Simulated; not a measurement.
# Sn2Mn4, r2SCAN: a self-consistent calculation at fixed positions

Program: an electronic-structure code (development build), plane waves with its own PAW datasets. The cell is disordered. It was generated, and needn't be a real material.

## Input

Lengths are in Å, energies in eV and positions fractional. Keys for the starting density, mixing and convergence are left out.

```yaml
crystal:
  lattice:
    - [5.453819, -0.528005, -0.552972]
    - [0.248082, 4.306717, -0.998545]
    - [0.301404, 0.840029, 4.081726]
  atoms:
    - { symbol: Sn, position: [0.885385, 0.881652, 0.498249] }
    - { symbol: Sn, position: [0.074801, 0.373179, 0.742576] }
    - { symbol: Mn, position: [0.502424, 0.232674, 0.602175] }
    - { symbol: Mn, position: [0.812266, 0.371183, 0.208266] }
    - { symbol: Mn, position: [0.27923, 0.665518, 0.313972] }
    - { symbol: Mn, position: [0.566365, 0.748369, 0.885517] }
kpoints:
  mp_grid: { grid: [3, 4, 4], shift: [0.5, 0.0, 0.5] }
magnetization:
  spin_polarized: false
scf:
  occupations: { method: cold, width: 0.0442 }
  lower_state_search: "off"
hamiltonian:
  pseudopotentials: { kind: paw }
  xc: r2scan
basis:
  ecutwfc: 500
```

## Result

- Free energy: -27683.6918 eV per cell, -4613.9486 eV per atom (its zero depends on the PAW datasets)
- Energy extrapolated to zero smearing: -27683.6921 eV per cell
- Valence electrons: 88
- k-points at the start of the run: 24
- Spin: not polarised

Electrons near each atom are the smooth valence density's integral over a sphere (radii in Å: Sn 1.40, Mn 1.40). The spheres may overlap, only waves up to 11 Å⁻¹ are summed, and the values aren't ionic charges.

| Atom | Electrons |
|---|---|
| Sn 1 | 12.72 |
| Sn 2 | 12.68 |
| Mn 3 | 14.53 |
| Mn 4 | 14.77 |
| Mn 5 | 14.49 |
| Mn 6 | 14.52 |

Long-wave Fourier components of the smooth valence density, as its integral over the cell times exp(-iG·r), in electrons:

| h k l | d, Å | Re | Im |
|---|---|---|---|
| 1 0 0 | 5.501 | -3.75 | 7.21 |
| 0 1 0 | 4.426 | -13.4 | 1.35 |
| 0 0 1 | 4.173 | -13.0 | 2.39 |
| 1 -1 0 | 3.476 | -9.39 | 10.9 |
| 1 1 0 | 3.422 | 1.98 | 0.50 |
| 1 0 -1 | 3.401 | -4.91 | 12.3 |
| 1 0 1 | 3.253 | -2.93 | -3.20 |
| 0 1 -1 | 3.069 | -12.9 | -1.38 |
| 0 1 1 | 3.004 | -0.36 | 12.0 |
| 2 0 0 | 2.750 | 5.71 | 4.28 |
| 1 1 -1 | 2.707 | -2.24 | -3.06 |
| 1 -1 -1 | 2.687 | 1.94 | -4.38 |
| 1 -1 1 | 2.655 | -7.29 | 25.5 |
| 1 1 1 | 2.589 | -7.96 | -45.9 |

This state isn't known to be the ground state.
